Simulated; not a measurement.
# Ge2YbFe2, PBE +U: a self-consistent calculation at fixed positions

Program: an electronic-structure code (development build), plane waves with its own PAW datasets. The cell is a known structure type with other elements put in, at an estimated volume. It was generated, and needn't be a real material.

## Input

Lengths are in Å, energies in eV and positions fractional. Keys for the starting density, mixing and convergence are left out.

```yaml
crystal:
  lattice:
    - [0.0, 3.97163406, 0.0]
    - [3.97163406, 0.0, 0.0]
    - [1.98581652, 1.98581652, -5.26425179]
  atoms:
    - { symbol: Ge, position: [0.375, 0.375, 0.25] }
    - { symbol: Ge, position: [0.625, 0.625, 0.75] }
    - { symbol: Yb, position: [0.0, 0.0, 0.0], spin: 1, spin_axis: [-0.7626, 0.29647, 0.57493] }
    - { symbol: Fe, position: [0.75, 0.25, 0.5], spin: 4, spin_axis: [-0.8888, 0.03074, -0.45727] }
    - { symbol: Fe, position: [0.25, 0.75, 0.5], spin: 4, spin_axis: [-0.79673, -0.59686, 0.09481] }
kpoints:
  mp_grid: { grid: [5, 5, 4], shift: [0.0, 0.0, 0.5] }
magnetization:
  noncollinear: true
  spin_orbit: false
scf:
  occupations: { method: fermi_dirac, width: 0.032 }
hamiltonian:
  pseudopotentials: { kind: paw }
  xc: pbe
  hubbard:
    projectors: all-electron-ortho-atomic
    sites:
      - { species: Fe, l: d, u: 2.58, j: 0.73 }
      - { species: Yb, l: f, u: 7.77, j: 0.49 }
basis:
  ecutwfc: 420
```

## Result

- Free energy: -31344.3057 eV per cell, -6268.8611 eV per atom (its zero depends on the PAW datasets)
- Energy extrapolated to zero smearing: -31344.3022 eV per cell
- Valence electrons: 84
- k-points at the start of the run: 100
- Spin: spinor wavefunctions
- Total spin moment of the cell: about (-4.0, -1.3, -0.9) μB

Electrons near each atom are the smooth valence density's integral over a sphere (radii in Å: Ge 1.40, Yb 1.40, Fe 1.40). The spheres may overlap, only waves up to 11 Å⁻¹ are summed, and the values aren't ionic charges. The spin moments are the program's own, under a smooth weight round each atom that overlaps its neighbours', so an atom can show some of a neighbour's spin and they needn't add up to the total.

| Atom | Electrons | Spin moment (x, y, z), μB |
|---|---|---|
| Ge 1 | 13.34 | 0.05, 0.02, 0.01 |
| Ge 2 | 13.34 | 0.05, 0.02, 0.01 |
| Yb 3 | 22.17 | 0.02, 0.01, 0.01 |
| Fe 4 | 15.80 | -2.05, -0.69, -0.44 |
| Fe 5 | 15.80 | -2.05, -0.69, -0.44 |

Eigenvalues of the Hubbard occupation matrices (spin and orbital together):

- Yb 3 4f: 0.99 0.99 0.99 0.99 0.99 0.99 0.99 0.99 0.99 0.99 0.99 1.00 1.00 1.00
- Fe 4 3d: 0.24 0.30 0.30 0.59 0.79 0.91 0.92 0.92 0.93 0.94
- Fe 5 3d: 0.24 0.30 0.30 0.59 0.79 0.91 0.92 0.92 0.93 0.94

Long-wave Fourier components of the smooth valence density, as its integral over the cell times exp(-iG·r), in electrons:

| h k l | d, Å | Re | Im |
|---|---|---|---|
| 0 0 1 | 5.264 | -7.59 | 0.00 |
| 0 1 0 | 3.716 | 3.18 | 0.00 |
| 1 0 0 | 3.716 | 3.18 | 0.00 |
| 0 1 1 | 3.716 | 3.18 | 0.00 |
| 1 0 1 | 3.716 | 3.18 | 0.00 |
| 1 -1 0 | 2.808 | 12.5 | 0.00 |
| 1 1 1 | 2.808 | 12.5 | 0.00 |
| 0 0 2 | 2.632 | 18.2 | 0.00 |
| 0 1 -1 | 2.630 | 27.8 | 0.00 |
| 1 0 -1 | 2.630 | 27.8 | 0.00 |
| 0 1 2 | 2.630 | 27.8 | 0.00 |
| 1 0 2 | 2.630 | 27.8 | 0.00 |
| 1 1 0 | 2.478 | 34.7 | 0.00 |
| 1 -1 1 | 2.478 | 34.7 | 0.00 |

This state isn't known to be the ground state.
